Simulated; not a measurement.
# GeTm, PBE: a self-consistent calculation at fixed positions

Program: an electronic-structure code (development build), plane waves with its own PAW datasets. The system is an isolated atom, molecule or cluster in a periodic box.

## Input

Lengths are in Å, energies in eV and positions fractional. Keys for the starting density, mixing and convergence are left out.

```yaml
crystal:
  lattice:
    - [10.605828, 0.0, 0.0]
    - [0.0, 8.352574, 0.0]
    - [0.0, 0.0, 6.706472]
  atoms:
    - { symbol: Ge, position: [0.967571, 0.991435, 0.838371] }
    - { symbol: Tm, position: [0.792071, 0.230807, 0.704409] }
kpoints:
  mp_grid: { grid: [1, 1, 1], shift: [0.0, 0.0, 0.0] }
magnetization:
  spin_polarized: false
scf:
  occupations: { method: fermi_dirac }
  lower_state_search: "off"
hamiltonian:
  pseudopotentials: { kind: paw }
  xc: pbe
basis:
  ecutwfc: 420
```

## Result

- Free energy: -17202.1810 eV per cell, -8601.0905 eV per atom (its zero depends on the PAW datasets)
- Energy extrapolated to zero smearing: -17201.8966 eV per cell
- Valence electrons: 37
- k-points at the start of the run: 1
- Spin: not polarised

Electrons near each atom are the smooth valence density's integral over a sphere (radii in Å: Ge 1.40, Tm 1.40). The spheres may overlap, only waves up to 11 Å⁻¹ are summed, and the values aren't ionic charges.

| Atom | Electrons |
|---|---|
| Ge 1 | 12.49 |
| Tm 2 | 20.81 |

Long-wave Fourier components of the smooth valence density, as its integral over the cell times exp(-iG·r), in electrons:

| h k l | d, Å | Re | Im |
|---|---|---|---|
| 1 0 0 | 10.606 | 19.1 | 23.9 |
| 0 1 0 | 8.353 | 15.9 | -20.5 |
| 0 0 1 | 6.707 | 1.01 | 30.8 |
| 1 1 0 | 6.562 | 32.8 | 0.32 |
| 1 -1 0 | 6.562 | -6.29 | 9.83 |
| 1 0 1 | 5.668 | -15.7 | 11.3 |
| 1 0 -1 | 5.668 | 25.6 | -19.5 |
| 2 0 0 | 5.303 | -5.89 | 14.8 |
| 0 1 1 | 5.229 | 23.9 | 18.5 |
| 0 1 -1 | 5.229 | -12.4 | -6.87 |
| 1 1 1 | 4.690 | 0.72 | 30.1 |
| 1 1 -1 | 4.690 | 0.57 | -25.4 |
| 1 -1 1 | 4.690 | 2.52 | -7.96 |
| 1 -1 -1 | 4.690 | 19.6 | 5.96 |

This state isn't known to be the ground state.
